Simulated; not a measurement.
# Ge8O16, r2SCAN +U: a self-consistent calculation at fixed positions

Program: an electronic-structure code (development build), plane waves with its own PAW datasets. The cell is a crystal's, with a point defect. It was generated, and needn't be a real material.

## Input

Lengths are in Å, energies in eV and positions fractional. Keys for the starting density, mixing and convergence are left out.

```yaml
crystal:
  lattice:
    - [4.4632766, 4.4632766, 0.0]
    - [-4.4632766, 4.4632766, 0.0]
    - [0.0, 0.0, 5.89152511]
  atoms:
    - { symbol: Ge, position: [0.0, 0.009265177, 0.011817827] }
    - { symbol: Ge, position: [0.0, 0.009265177, 0.488182173] }
    - { symbol: Ge, position: [0.5, 0.5, 0.0] }
    - { symbol: Ge, position: [0.5, 0.5, 0.5] }
    - { symbol: Ge, position: [0.5, 0.0, 0.25] }
    - { symbol: Ge, position: [0.5, 0.0, 0.75] }
    - { symbol: Ge, position: [0.0, 0.5, 0.25] }
    - { symbol: Ge, position: [0.0, 0.485594578, 0.75] }
    - { symbol: O, position: [0.304, 0.0, 0.0] }
    - { symbol: O, position: [0.304, 0.0, 0.5] }
    - { symbol: O, position: [0.804, 0.5, 0.0] }
    - { symbol: O, position: [0.804, 0.5, 0.5] }
    - { symbol: O, position: [0.696, 0.0, 0.0] }
    - { symbol: O, position: [0.696, 0.0, 0.5] }
    - { symbol: O, position: [0.196, 0.5, 0.0] }
    - { symbol: O, position: [0.196, 0.5, 0.5] }
    - { symbol: O, position: [0.5, 0.696, 0.25] }
    - { symbol: O, position: [0.5, 0.696, 0.75] }
    - { symbol: O, position: [0.0, 0.196, 0.25] }
    - { symbol: O, position: [0.0, 0.196, 0.75] }
    - { symbol: O, position: [0.5, 0.304, 0.25] }
    - { symbol: O, position: [0.5, 0.304, 0.75] }
    - { symbol: O, position: [0.0, 0.804, 0.25] }
    - { symbol: O, position: [0.0, 0.804, 0.75], spin: 1.0 }
kpoints:
  mp_grid: { grid: [3, 3, 3], shift: [0.0, 0.0, 0.5] }
magnetization:
  spin_polarized: true
scf:
  occupations: { method: fermi_dirac }
hamiltonian:
  pseudopotentials: { kind: paw }
  xc: r2scan
  hubbard:
    projectors: all-electron-ortho-atomic
    sites: [{ species: O, l: p, u_eff: 5.75 }]
basis:
  ecutwfc: 500
total_charge: 1
```

## Result

- Free energy: -43495.9959 eV per cell, -1812.3332 eV per atom (its zero depends on the PAW datasets)
- Energy extrapolated to zero smearing: -43495.9959 eV per cell
- Valence electrons: 207
- k-points at the start of the run: 8
- Spin: collinear

Electrons near each atom are the smooth valence density's integral over a sphere (radii in Å: Ge 1.40, O 0.95). The spheres may overlap, only waves up to 11 Å⁻¹ are summed, and the values aren't ionic charges. The spin moments are the program's own, from other spheres that don't overlap.

| Atom | Electrons | Spin moment, μB |
|---|---|---|
| Ge 1 | 13.97 | 0.00 |
| Ge 2 | 13.97 | 0.00 |
| Ge 3 | 13.89 | 0.00 |
| Ge 4 | 13.89 | 0.00 |
| Ge 5 | 13.88 | 0.00 |
| Ge 6 | 13.90 | 0.00 |
| Ge 7 | 13.88 | 0.00 |
| Ge 8 | 13.96 | 0.00 |
| O 9 | 5.86 | 0.01 |
| O 10 | 5.86 | 0.01 |
| O 11 | 5.86 | 0.00 |
| O 12 | 5.86 | 0.00 |
| O 13 | 5.86 | 0.01 |
| O 14 | 5.86 | 0.01 |
| O 15 | 5.86 | 0.00 |
| O 16 | 5.86 | 0.00 |
| O 17 | 5.86 | 0.00 |
| O 18 | 5.87 | 0.00 |
| O 19 | 5.93 | 0.00 |
| O 20 | 5.89 | 0.00 |
| O 21 | 5.86 | 0.00 |
| O 22 | 5.86 | 0.00 |
| O 23 | 5.87 | -0.01 |
| O 24 | 5.54 | 0.84 |

Long-wave Fourier components of the smooth valence density, as its integral over the cell times exp(-iG·r), in electrons:

| h k l | d, Å | Re | Im |
|---|---|---|---|
| 0 1 0 | 6.312 | -0.12 | -2.72 |
| 1 0 0 | 6.312 | -0.30 | 0.00 |
| 0 0 1 | 5.891 | 0.00 | -2.04 |
| 1 1 0 | 4.463 | -0.08 | -2.52 |
| 1 -1 0 | 4.463 | -0.08 | 2.52 |
| 0 1 1 | 4.307 | 1.23 | -1.70 |
| 0 1 -1 | 4.307 | -1.23 | 1.70 |
| 1 0 1 | 4.307 | 0.00 | -1.90 |
| 1 0 -1 | 4.307 | 0.00 | 1.90 |
| 1 1 1 | 3.558 | 1.10 | -1.58 |
| 1 1 -1 | 3.558 | -1.10 | 1.58 |
| 1 -1 1 | 3.558 | -1.10 | -1.58 |
| 1 -1 -1 | 3.558 | 1.10 | 1.58 |
| 0 2 0 | 3.156 | 84.8 | -0.72 |

This state isn't known to be the ground state.
